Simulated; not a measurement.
# NaF11Sr2PdEr2Cl2O4H4, r2SCAN: a self-consistent calculation at fixed positions

Program: an electronic-structure code (development build), plane waves with its own PAW datasets. The cell is a stack of two films. It was generated, and needn't be a real material.

## Input

Lengths are in Å, energies in eV and positions fractional. Keys for the starting density, mixing and convergence are left out.

```yaml
crystal:
  lattice:
    - [6.066343, -0.06129, 0.060644]
    - [-1.709966, -6.294297, 0.061081]
    - [0.105211, -0.128246, 10.597774]
  atoms:
    - { symbol: Na, position: [0.192798, 0.321361, 0.248504] }
    - { symbol: F, position: [0.586821, 0.944484, 0.459877] }
    - { symbol: F, position: [0.803866, 0.726916, 0.044348] }
    - { symbol: F, position: [0.871993, 0.635854, 0.551593] }
    - { symbol: F, position: [0.293304, 0.642405, 0.070263] }
    - { symbol: F, position: [0.07005, 0.009053, 0.438645] }
    - { symbol: Sr, position: [0.775084, 0.739083, 0.39116] }
    - { symbol: Sr, position: [0.597826, 0.916061, 0.115128] }
    - { symbol: Pd, position: [0.35912, 0.138383, 0.561542], spin: -1.0 }
    - { symbol: F, position: [0.524539, 0.663202, 0.260394] }
    - { symbol: F, position: [0.84243, 0.990533, 0.252808] }
    - { symbol: F, position: [0.494977, 0.442428, 0.438604] }
    - { symbol: F, position: [0.855803, 0.209142, 0.075087] }
    - { symbol: F, position: [0.951034, 0.549641, 0.323503] }
    - { symbol: F, position: [0.396553, 0.104737, 0.191189] }
    - { symbol: Er, position: [0.837761, 0.095985, 0.80772], spin: 3.0 }
    - { symbol: Er, position: [0.257162, 0.822146, 0.725514], spin: -3.0 }
    - { symbol: Cl, position: [0.806439, 0.470081, 0.881323] }
    - { symbol: Cl, position: [0.288255, 0.450972, 0.658078] }
    - { symbol: O, position: [0.649067, 0.840089, 0.717056] }
    - { symbol: O, position: [0.448644, 0.091059, 0.81955] }
    - { symbol: H, position: [0.681174, 0.73887, 0.761872] }
    - { symbol: H, position: [0.417103, 0.190248, 0.7794] }
    - { symbol: O, position: [0.130609, 0.264452, 0.968289] }
    - { symbol: O, position: [0.039688, 0.888622, 0.904629] }
    - { symbol: H, position: [0.229881, 0.37144, 0.917284] }
    - { symbol: H, position: [0.939269, 0.800558, 0.956127] }
kpoints:
  mp_grid: { grid: [3, 3, 2], shift: [0.0, 0.5, 0.5] }
magnetization:
  spin_polarized: true
scf:
  occupations: { method: fermi_dirac }
hamiltonian:
  pseudopotentials: { kind: paw }
  xc: r2scan
basis:
  ecutwfc: 500
```

## Result

- Free energy: -53195.8652 eV per cell, -1970.2172 eV per atom (its zero depends on the PAW datasets)
- Energy extrapolated to zero smearing: -53195.7182 eV per cell
- Valence electrons: 210
- k-points at the start of the run: 9
- Spin: collinear

Electrons near each atom are the smooth valence density's integral over a sphere (radii in Å: Na 1.40, F 0.96, Sr 1.40, Pd 1.40, Er 1.40, Cl 1.28, O 0.95, H 0.66). The spheres may overlap, only waves up to 11 Å⁻¹ are summed, and the values aren't ionic charges. The spin moments are the program's own, from other spheres that don't overlap.

| Atom | Electrons | Spin moment, μB |
|---|---|---|
| Na 1 | 8.19 | 0.00 |
| F 2 | 6.65 | 0.06 |
| F 3 | 6.75 | -0.17 |
| F 4 | 6.70 | -0.17 |
| F 5 | 6.56 | -0.40 |
| F 6 | 6.64 | -0.18 |
| Sr 7 | 8.97 | -0.01 |
| Sr 8 | 8.63 | -0.05 |
| Pd 9 | 16.94 | -0.69 |
| F 10 | 6.70 | -0.31 |
| F 11 | 6.73 | -0.25 |
| F 12 | 6.61 | -0.33 |
| F 13 | 6.60 | -0.43 |
| F 14 | 6.63 | 0.38 |
| F 15 | 6.65 | -0.29 |
| Er 16 | 19.91 | 2.91 |
| Er 17 | 19.86 | -2.92 |
| Cl 18 | 6.16 | -0.25 |
| Cl 19 | 6.27 | -0.07 |
| O 20 | 6.03 | 0.00 |
| O 21 | 6.04 | -0.01 |
| H 22 | 1.36 | 0.00 |
| H 23 | 1.51 | 0.00 |
| O 24 | 5.60 | -0.30 |
| O 25 | 5.90 | -0.07 |
| H 26 | 1.10 | 0.00 |
| H 27 | 1.42 | 0.00 |

Long-wave Fourier components of the smooth valence density, as its integral over the cell times exp(-iG·r), in electrons:

| h k l | d, Å | Re | Im |
|---|---|---|---|
| 0 0 1 | 10.594 | -4.94 | 14.8 |
| 0 1 0 | 6.310 | 38.5 | 10.1 |
| 1 0 0 | 5.869 | -1.25 | 1.53 |
| 0 1 1 | 5.480 | 3.05 | 17.7 |
| 0 1 -1 | 5.364 | 2.35 | -27.2 |
| 0 0 2 | 5.297 | -17.6 | 3.33 |
| 1 0 1 | 5.190 | 29.6 | 17.4 |
| 1 0 -1 | 5.079 | 6.06 | 9.70 |
| 1 -1 0 | 4.969 | 9.42 | 7.82 |
| 1 -1 1 | 4.503 | -2.54 | 4.74 |
| 1 -1 -1 | 4.495 | -24.3 | 51.8 |
| 0 1 2 | 4.106 | -9.60 | -7.24 |
| 0 1 -2 | 4.009 | -17.7 | -6.49 |
| 1 0 2 | 3.983 | -23.8 | 28.5 |

This state isn't known to be the ground state. An open f shell has many self-consistent states, and a run often ends in a higher one.
